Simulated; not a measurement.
# CsTa3O10Ca2, a composed functional: a self-consistent calculation at fixed positions

Program: an electronic-structure code (development build), plane waves with its own PAW datasets. The cell matches entry 1522043 of the Crystallography Open Database, at 1.000 times its volume per atom.

## Input

Lengths are in Å, energies in eV and positions fractional. Keys for the starting density, mixing and convergence are left out.

```yaml
crystal:
  lattice:
    - [3.8659, 0.0, 0.0]
    - [0.0, 3.8659, 0.0]
    - [0.0, 0.0, 15.2538]
  atoms:
    - { symbol: Cs, position: [0.5, 0.5, 0.5] }
    - { symbol: Ta, position: [0.0, 0.0, 0.0] }
    - { symbol: Ta, position: [0.0, 0.0, 0.2788] }
    - { symbol: Ta, position: [0.0, 0.0, 0.7212] }
    - { symbol: O, position: [0.0, 0.5, 0.255] }
    - { symbol: O, position: [0.5, 0.0, 0.255] }
    - { symbol: O, position: [0.0, 0.5, 0.745] }
    - { symbol: O, position: [0.5, 0.0, 0.745] }
    - { symbol: O, position: [0.0, 0.0, 0.125] }
    - { symbol: O, position: [0.0, 0.0, 0.875] }
    - { symbol: O, position: [0.0, 0.0, 0.391] }
    - { symbol: O, position: [0.0, 0.0, 0.609] }
    - { symbol: Ca, position: [0.5, 0.5, 0.146] }
    - { symbol: Ca, position: [0.5, 0.5, 0.854] }
    - { symbol: O, position: [0.0, 0.5, 0.0] }
    - { symbol: O, position: [0.5, 0.0, 0.0] }
kpoints:
  mp_grid: { grid: [5, 5, 2], shift: [0.5, 0.5, 0.5] }
magnetization:
  spin_polarized: false
scf:
  occupations: { method: methfessel_paxton, width: 0.0223 }
  lower_state_search: "off"
hamiltonian:
  pseudopotentials: { kind: paw }
  xc:
    exchange: { pbe: { weight: 1.0, kappa: 0.893, mu: 0.1686 } }
    correlation: pbesol
basis:
  ecutwfc: 420
```

## Result

- Free energy: -44541.9523 eV per cell, -2783.8720 eV per atom (its zero depends on the PAW datasets)
- Energy extrapolated to zero smearing: -44541.9523 eV per cell
- Valence electrons: 128
- k-points at the start of the run: 6
- Spin: not polarised

Electrons near each atom are the smooth valence density's integral over a sphere (radii in Å: Cs 1.40, Ta 1.40, O 0.95, Ca 1.40). The spheres may overlap, only waves up to 11 Å⁻¹ are summed, and the values aren't ionic charges.

| Atom | Electrons |
|---|---|
| Cs 1 | 6.70 |
| Ta 2 | 12.52 |
| Ta 3 | 12.49 |
| Ta 4 | 12.49 |
| O 5 | 5.83 |
| O 6 | 5.83 |
| O 7 | 5.83 |
| O 8 | 5.83 |
| O 9 | 5.76 |
| O 10 | 5.76 |
| O 11 | 5.82 |
| O 12 | 5.82 |
| Ca 13 | 8.38 |
| Ca 14 | 8.38 |
| O 15 | 5.85 |
| O 16 | 5.85 |

Long-wave Fourier components of the smooth valence density, as its integral over the cell times exp(-iG·r), in electrons:

| h k l | d, Å | Re | Im |
|---|---|---|---|
| 0 0 1 | 15.254 | 21.6 | 0.00 |
| 0 0 2 | 7.627 | -16.3 | 0.00 |
| 0 0 3 | 5.085 | 9.98 | 0.00 |
| 0 1 0 | 3.866 | 27.3 | 0.00 |
| 1 0 0 | 3.866 | 27.3 | 0.00 |
| 0 0 4 | 3.813 | 23.9 | 0.00 |
| 0 1 1 | 3.747 | 0.76 | 0.00 |
| 0 1 -1 | 3.747 | 0.76 | 0.00 |
| 1 0 1 | 3.747 | 0.76 | 0.00 |
| 1 0 -1 | 3.747 | 0.76 | 0.00 |
| 0 1 2 | 3.448 | -5.02 | 0.00 |
| 0 1 -2 | 3.448 | -5.02 | 0.00 |
| 1 0 2 | 3.448 | -5.02 | 0.00 |
| 1 0 -2 | 3.448 | -5.02 | 0.00 |

This state isn't known to be the ground state.
